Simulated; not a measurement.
# CrF6K2Na, r2SCAN: a self-consistent calculation at fixed positions

Program: an electronic-structure code (development build), plane waves with its own PAW datasets. The cell is a slab in vacuum. It was generated, and needn't be a real material.

## Input

Lengths are in Å, energies in eV and positions fractional. Keys for the starting density, mixing and convergence are left out.

```yaml
crystal:
  lattice:
    - [5.901417, 0.0, 0.0]
    - [-3.088424, 9.926414, 0.0]
    - [0.0, 0.0, 19.01283843]
  atoms:
    - { symbol: Cr, position: [0.976776, 0.046194, 0.44706634] }
    - { symbol: F, position: [0.519584, 0.626545, 0.5455697] }
    - { symbol: F, position: [0.011995, 0.129028, 0.54275813] }
    - { symbol: F, position: [0.120292, 0.927677, 0.47192064] }
    - { symbol: F, position: [0.647593, 0.413066, 0.48190896] }
    - { symbol: F, position: [0.974638, 0.609004, 0.54833548] }
    - { symbol: F, position: [0.679374, 0.93085, 0.47452951] }
    - { symbol: K, position: [0.162239, 0.400854, 0.48134126] }
    - { symbol: K, position: [0.529334, 0.13236, 0.55293367] }
    - { symbol: Na, position: [0.309915, 0.763396, 0.50844617] }
kpoints:
  mp_grid: { grid: [3, 2, 1], shift: [0.0, 0.5, 0.0] }
magnetization:
  spin_polarized: false
scf:
  occupations: { method: fermi_dirac }
  lower_state_search: "off"
hamiltonian:
  pseudopotentials: { kind: paw }
  xc: r2scan
efield:
  axis: 3
  dipole_correction: true
basis:
  ecutwfc: 500
```

## Result

- Free energy: -12813.6073 eV per cell, -1281.3607 eV per atom (its zero depends on the PAW datasets)
- Energy extrapolated to zero smearing: -12813.3406 eV per cell
- Valence electrons: 83
- k-points at the start of the run: 3
- Spin: not polarised

Electrons near each atom are the smooth valence density's integral over a sphere (radii in Å: Cr 1.40, F 0.96, K 1.40, Na 1.40). The spheres may overlap, only waves up to 11 Å⁻¹ are summed, and the values aren't ionic charges.

| Atom | Electrons |
|---|---|
| Cr 1 | 13.74 |
| F 2 | 6.56 |
| F 3 | 6.68 |
| F 4 | 6.74 |
| F 5 | 6.60 |
| F 6 | 6.55 |
| F 7 | 6.70 |
| K 8 | 7.78 |
| K 9 | 7.77 |
| Na 10 | 8.25 |

Long-wave Fourier components of the smooth valence density, as its integral over the cell times exp(-iG·r), in electrons:

| h k l | d, Å | Re | Im |
|---|---|---|---|
| 0 0 1 | 19.013 | -79.8 | 0.75 |
| 0 1 0 | 9.926 | 12.7 | 0.81 |
| 0 0 2 | 9.506 | 70.8 | -1.30 |
| 0 1 1 | 8.799 | -13.0 | -5.86 |
| 0 1 -1 | 8.799 | -10.6 | 3.59 |
| 0 1 2 | 6.866 | 11.7 | 10.8 |
| 0 1 -2 | 6.866 | 7.15 | -6.77 |
| 0 0 3 | 6.338 | -57.6 | 1.42 |
| 1 -1 0 | 5.678 | 6.99 | 7.43 |
| 1 0 0 | 5.635 | 10.2 | -1.87 |
| 1 -1 1 | 5.440 | -4.42 | -12.0 |
| 1 -1 -1 | 5.440 | -8.41 | -2.47 |
| 1 0 1 | 5.403 | -9.33 | -2.56 |
| 1 0 -1 | 5.403 | -9.71 | 6.69 |

This state isn't known to be the ground state.
